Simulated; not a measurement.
# Si2Y, a composed functional: a self-consistent calculation at fixed positions

Program: an electronic-structure code (development build), plane waves with its own PAW datasets. The cell is a crystal's, with a point defect. It was generated, and needn't be a real material.

## Input

Lengths are in Å, energies in eV and positions fractional. Keys for the starting density, mixing and convergence are left out.

```yaml
crystal:
  lattice:
    - [-2.64891, 0.058502, 2.770968]
    - [2.666886, 0.026993, 2.788944]
    - [-0.031509, 5.521057, 0.085495]
  atoms:
    - { symbol: Si, position: [0.950959, 0.92848, 0.507563] }
    - { symbol: Si, position: [0.473239, 0.401132, 0.040151] }
    - { symbol: "Y", position: [0.941945, 0.982723, 0.981018] }
kpoints:
  mp_grid: { grid: [3, 3, 2], shift: [0, 0, 0] }
magnetization:
  spin_polarized: false
scf:
  occupations: { method: fermi_dirac }
hamiltonian:
  pseudopotentials: { kind: paw }
  xc:
    exchange: hjs_pbesol
    correlation: pbesol
    exx: { coeff: 0.245, omega: 0.233 }
basis:
  ecutwfc: 420
```

## Result

The hybrid ran on the mesh above. Its free energy and density were then corrected to a 5×5×3 mesh, by adding the change that a PBEsol run showed between the two meshes.

- Free energy: -5060.9029 eV per cell, -1686.9676 eV per atom (its zero depends on the PAW datasets)
- Valence electrons: 19
- k-points at the start of the run: 10
- Spin: not polarised

Electrons near each atom are the smooth valence density's integral over a sphere (radii in Å: Si 1.40, Y 1.40). The spheres may overlap, only waves up to 11 Å⁻¹ are summed, and the values aren't ionic charges.

| Atom | Electrons |
|---|---|
| Si 1 | 2.76 |
| Si 2 | 3.24 |
| Y 3 | 9.20 |

Long-wave Fourier components of the smooth valence density, as its integral over the cell times exp(-iG·r), in electrons:

| h k l | d, Å | Re | Im |
|---|---|---|---|
| 0 0 1 | 5.519 | 8.51 | 0.46 |
| 0 1 0 | 3.855 | 6.81 | 0.38 |
| 1 0 0 | 3.828 | 6.13 | 2.65 |
| 1 0 1 | 3.190 | 2.69 | 2.43 |
| 0 1 1 | 3.179 | 3.30 | 0.33 |
| 0 1 -1 | 3.141 | 3.86 | -1.49 |
| 1 0 -1 | 3.103 | 3.27 | 0.56 |
| 1 1 0 | 2.779 | 5.31 | 3.26 |
| 0 0 2 | 2.759 | 5.96 | 0.59 |
| 1 -1 0 | 2.658 | 5.46 | 0.66 |
| 1 1 1 | 2.513 | 3.39 | 2.30 |
| 1 1 -1 | 2.452 | 3.69 | 1.40 |
| 1 -1 1 | 2.406 | 3.44 | 1.25 |
| 1 -1 -1 | 2.384 | 3.68 | 0.30 |

This state isn't known to be the ground state.
